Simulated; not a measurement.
# LuO6RuSn2, a composed functional: a self-consistent calculation at fixed positions

Program: an electronic-structure code (development build), plane waves with its own PAW datasets. The cell is a known structure type with other elements put in, at an estimated volume. It was generated, and needn't be a real material.

## Input

Lengths are in Å, energies in eV and positions fractional. Keys for the starting density, mixing and convergence are left out.

```yaml
crystal:
  lattice:
    - [0.0, 3.929223, 3.929223]
    - [3.929223, 0.0, 3.929223]
    - [3.929223, 3.929223, 0.0]
  atoms:
    - { symbol: Lu, position: [0.0, 0.0, 0.0] }
    - { symbol: O, position: [0.7369, 0.2631, 0.2631] }
    - { symbol: O, position: [0.2631, 0.7369, 0.2631] }
    - { symbol: O, position: [0.2631, 0.7369, 0.7369] }
    - { symbol: O, position: [0.7369, 0.2631, 0.7369] }
    - { symbol: O, position: [0.2631, 0.2631, 0.7369] }
    - { symbol: O, position: [0.7369, 0.7369, 0.2631] }
    - { symbol: Ru, position: [0.5, 0.5, 0.5] }
    - { symbol: Sn, position: [0.25, 0.25, 0.25] }
    - { symbol: Sn, position: [0.75, 0.75, 0.75] }
kpoints:
  mp_grid: { grid: [2, 2, 2], shift: [0, 0, 0] }
magnetization:
  spin_polarized: false
scf:
  occupations: { method: fermi_dirac, width: 0.0337 }
hamiltonian:
  pseudopotentials: { kind: paw }
  xc:
    exchange: pbe
    correlation: pbe
    exx: { coeff: 0.184, omega: 0.263 }
basis:
  ecutwfc: 420
```

## Result

The hybrid ran on the mesh above. Its free energy and density were then corrected to a 4×4×4 mesh, by adding the change that a PBE run showed between the two meshes.

- Free energy: -36068.1954 eV per cell, -3606.8195 eV per atom (its zero depends on the PAW datasets)
- Valence electrons: 105
- k-points at the start of the run: 3
- Spin: not polarised

Electrons near each atom are the smooth valence density's integral over a sphere (radii in Å: Lu 1.40, O 0.95, Ru 1.40, Sn 1.40). The spheres may overlap, only waves up to 11 Å⁻¹ are summed, and the values aren't ionic charges.

| Atom | Electrons |
|---|---|
| Lu 1 | 23.78 |
| O 2 | 5.79 |
| O 3 | 5.79 |
| O 4 | 5.79 |
| O 5 | 5.79 |
| O 6 | 5.79 |
| O 7 | 5.79 |
| Ru 8 | 16.91 |
| Sn 9 | 11.86 |
| Sn 10 | 11.86 |

Long-wave Fourier components of the smooth valence density, as its integral over the cell times exp(-iG·r), in electrons:

| h k l | d, Å | Re | Im |
|---|---|---|---|
| 0 0 1 | 4.537 | 5.75 | 0.00 |
| 0 1 0 | 4.537 | 5.75 | 0.00 |
| 1 0 0 | 4.537 | 5.75 | 0.00 |
| 1 1 1 | 4.537 | 5.75 | 0.00 |
| 0 1 1 | 3.929 | 22.0 | 0.00 |
| 1 0 1 | 3.929 | 22.0 | 0.00 |
| 1 1 0 | 3.929 | 22.0 | 0.00 |
| 0 1 -1 | 2.778 | 32.0 | 0.00 |
| 1 0 -1 | 2.778 | 32.0 | 0.00 |
| 1 1 2 | 2.778 | 32.0 | 0.00 |
| 1 2 1 | 2.778 | 32.0 | 0.00 |
| 1 -1 0 | 2.778 | 32.0 | 0.00 |
| 2 1 1 | 2.778 | 32.0 | 0.00 |
| 0 1 2 | 2.369 | 7.94 | 0.00 |

This state isn't known to be the ground state.
